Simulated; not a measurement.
# SrSe, r2SCAN: a self-consistent calculation at fixed positions

Program: an electronic-structure code (development build), plane waves with its own PAW datasets. The cell is strained, with displaced atoms. It was generated, and needn't be a real material.

## Input

Lengths are in Å, energies in eV and positions fractional. Keys for the starting density, mixing and convergence are left out.

```yaml
crystal:
  lattice:
    - [-0.024105, 3.070515, 3.100003]
    - [3.035091, 0.009371, 3.066527]
    - [3.068565, 3.070513, -0.024103]
  atoms:
    - { symbol: Sr, position: [0.996214, 0.976892, 0.986861] }
    - { symbol: Se, position: [0.50402, 0.498366, 0.478713] }
kpoints:
  mp_grid: { grid: [5, 5, 5], shift: [0.5, 0.0, 0.0] }
magnetization:
  spin_polarized: false
scf:
  occupations: { method: fermi_dirac, width: 0.1464 }
  lower_state_search: "off"
hamiltonian:
  pseudopotentials: { kind: paw }
  xc: r2scan
basis:
  ecutwfc: 500
```

## Result

- Free energy: -9037.9488 eV per cell, -4518.9744 eV per atom (its zero depends on the PAW datasets)
- Energy extrapolated to zero smearing: -9037.9488 eV per cell
- Valence electrons: 26
- k-points at the start of the run: 63
- Spin: not polarised

Electrons near each atom are the smooth valence density's integral over a sphere (radii in Å: Sr 1.40, Se 1.40). The spheres may overlap, only waves up to 11 Å⁻¹ are summed, and the values aren't ionic charges.

| Atom | Electrons |
|---|---|
| Sr 1 | 8.04 |
| Se 2 | 15.19 |

Long-wave Fourier components of the smooth valence density, as the integral over the cell of the density times exp(-iG·r), in electrons:

| h k l | d, Å | Re | Im |
|---|---|---|---|
| 0 0 1 | 3.573 | -6.55 | -1.17 |
| 1 0 0 | 3.572 | -6.64 | 0.44 |
| 1 1 1 | 3.536 | -6.71 | -0.06 |
| 0 1 0 | 3.521 | -6.67 | 0.68 |
| 1 1 0 | 3.095 | 16.0 | 0.63 |
| 1 0 1 | 3.066 | 15.8 | 1.71 |
| 0 1 1 | 3.063 | 15.7 | 2.67 |
| 1 0 -1 | 2.198 | 11.2 | -1.51 |
| 2 1 1 | 2.181 | 11.1 | 1.55 |
| 0 1 -1 | 2.175 | 11.1 | -0.86 |
| 1 1 2 | 2.170 | 10.7 | 3.01 |
| 1 -1 0 | 2.164 | 11.1 | -0.63 |
| 1 2 1 | 2.157 | 10.8 | 2.14 |
| 2 1 0 | 1.874 | -5.25 | 0.67 |

This state isn't known to be the ground state.
